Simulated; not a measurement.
# Lu2V2O8, r2SCAN: a self-consistent calculation at fixed positions

Program: an electronic-structure code (development build), plane waves with its own PAW datasets. The cell matches entry 9013519 of the Crystallography Open Database, at 0.982 times its volume per atom.

## Input

Lengths are in Å, energies in eV and positions fractional. Keys for the starting density, mixing and convergence are left out.

```yaml
crystal:
  lattice:
    - [-3.49058433, 3.49058433, 3.09865018]
    - [3.49058433, -3.49058433, 3.09865018]
    - [3.49058433, 3.49058433, -3.09865018]
  atoms:
    - { symbol: Lu, position: [0.875, 0.125, 0.75] }
    - { symbol: Lu, position: [0.125, 0.875, 0.25] }
    - { symbol: V, position: [0.625, 0.375, 0.25] }
    - { symbol: V, position: [0.375, 0.625, 0.75] }
    - { symbol: O, position: [0.6392, 0.2032, 0.436] }
    - { symbol: O, position: [0.2032, 0.2672, 0.564] }
    - { symbol: O, position: [0.2672, 0.2032, 0.064] }
    - { symbol: O, position: [0.2032, 0.6392, 0.936] }
    - { symbol: O, position: [0.3608, 0.7968, 0.564] }
    - { symbol: O, position: [0.7968, 0.3608, 0.064] }
    - { symbol: O, position: [0.7328, 0.7968, 0.936] }
    - { symbol: O, position: [0.7968, 0.7328, 0.436] }
kpoints:
  mp_grid: { grid: [4, 4, 4], shift: [0.0, 0.0, 0.0] }
magnetization:
  spin_polarized: false
scf:
  occupations: { method: fermi_dirac }
  lower_state_search: "off"
hamiltonian:
  pseudopotentials: { kind: paw }
  xc: r2scan
basis:
  ecutwfc: 500
```

## Result

- Free energy: -39888.2962 eV per cell, -3324.0247 eV per atom (its zero depends on the PAW datasets)
- Energy extrapolated to zero smearing: -39888.2962 eV per cell
- Valence electrons: 124
- k-points at the start of the run: 13
- Spin: not polarised

Electrons near each atom are the smooth valence density's integral over a sphere (radii in Å: Lu 1.40, V 1.40, O 0.95). The spheres may overlap, only waves up to 11 Å⁻¹ are summed, and the values aren't ionic charges.

| Atom | Electrons |
|---|---|
| Lu 1 | 22.93 |
| Lu 2 | 22.93 |
| V 3 | 15.30 |
| V 4 | 15.30 |
| O 5 | 5.82 |
| O 6 | 5.82 |
| O 7 | 5.82 |
| O 8 | 5.82 |
| O 9 | 5.82 |
| O 10 | 5.82 |
| O 11 | 5.82 |
| O 12 | 5.82 |

Long-wave Fourier components of the smooth valence density, as its integral over the cell times exp(-iG·r), in electrons:

| h k l | d, Å | Re | Im |
|---|---|---|---|
| 1 0 0 | 4.635 | 12.9 | 0.00 |
| 0 1 0 | 4.635 | 12.9 | 0.00 |
| 0 1 -1 | 4.635 | -12.9 | 0.00 |
| 1 0 -1 | 4.635 | 12.9 | 0.00 |
| 1 -1 1 | 3.491 | -60.9 | 0.00 |
| 1 -1 -1 | 3.491 | 60.9 | 0.00 |
| 0 1 -2 | 2.788 | -2.45 | 0.00 |
| 1 0 1 | 2.788 | -2.45 | 0.00 |
| 1 0 -2 | 2.788 | -2.45 | 0.00 |
| 1 -2 1 | 2.788 | -2.45 | 0.00 |
| 2 -1 0 | 2.788 | -2.45 | 0.00 |
| 2 -1 -1 | 2.788 | 2.45 | 0.00 |
| 0 1 1 | 2.788 | 2.45 | 0.00 |
| 1 -2 0 | 2.788 | -2.45 | 0.00 |

This state isn't known to be the ground state.
